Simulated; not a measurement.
# Sr2Ni2Au4, PBE: a self-consistent calculation at fixed positions

Program: an electronic-structure code (development build), plane waves with its own PAW datasets. The cell is a known structure type with other elements put in, at an estimated volume. It was generated, and needn't be a real material.

## Input

Lengths are in Å, energies in eV and positions fractional. Keys for the starting density, mixing and convergence are left out.

```yaml
crystal:
  lattice:
    - [3.996214, 0.0, 0.0]
    - [1.998107, -9.12958, 0.0]
    - [0.0, 0.0, -4.368941]
  atoms:
    - { symbol: Sr, position: [0.331, 0.338, 0.75] }
    - { symbol: Sr, position: [0.669, 0.662, 0.25] }
    - { symbol: Ni, position: [0.061, 0.878, 0.75] }
    - { symbol: Ni, position: [0.939, 0.122, 0.25] }
    - { symbol: Au, position: [0.945, 0.11, 0.75] }
    - { symbol: Au, position: [0.055, 0.89, 0.25] }
    - { symbol: Au, position: [0.181, 0.638, 0.75] }
    - { symbol: Au, position: [0.819, 0.362, 0.25] }
kpoints:
  mp_grid: { grid: [5, 2, 4], shift: [0.0, 0.0, 0.5] }
magnetization:
  spin_polarized: false
scf:
  occupations: { method: cold, width: 0.0167 }
  lower_state_search: "off"
hamiltonian:
  pseudopotentials: { kind: paw }
  xc: pbe
basis:
  ecutwfc: 420
```

## Result

- Free energy: -71358.8975 eV per cell, -8919.8622 eV per atom (its zero depends on the PAW datasets)
- Energy extrapolated to zero smearing: -71358.8974 eV per cell
- Valence electrons: 132
- k-points at the start of the run: 12
- Spin: not polarised

Electrons near each atom are the smooth valence density's integral over a sphere (radii in Å: Sr 1.40, Ni 1.38, Au 1.40). The spheres may overlap, only waves up to 11 Å⁻¹ are summed, and the values aren't ionic charges.

| Atom | Electrons |
|---|---|
| Sr 1 | 8.27 |
| Sr 2 | 8.27 |
| Ni 3 | 18.96 |
| Ni 4 | 18.96 |
| Au 5 | 18.49 |
| Au 6 | 18.49 |
| Au 7 | 18.13 |
| Au 8 | 18.13 |

Long-wave Fourier components of the smooth valence density, as its integral over the cell times exp(-iG·r), in electrons:

| h k l | d, Å | Re | Im |
|---|---|---|---|
| 0 1 0 | 9.130 | 20.1 | 0.00 |
| 0 2 0 | 4.565 | -4.10 | 0.00 |
| 0 1 1 | 3.941 | -14.3 | 0.00 |
| 0 1 -1 | 3.941 | 14.3 | 0.00 |
| 1 0 0 | 3.904 | 60.5 | 0.00 |
| 1 1 0 | 3.904 | 60.5 | 0.00 |
| 1 2 0 | 3.341 | 10.3 | 0.00 |
| 1 -1 0 | 3.341 | 10.4 | 0.00 |
| 0 2 1 | 3.156 | 11.4 | 0.00 |
| 0 2 -1 | 3.156 | -11.4 | 0.00 |
| 0 3 0 | 3.043 | -0.17 | 0.00 |
| 1 0 1 | 2.911 | 30.8 | 0.00 |
| 1 0 -1 | 2.911 | -30.8 | 0.00 |
| 1 1 1 | 2.911 | -30.8 | 0.00 |

This state isn't known to be the ground state.
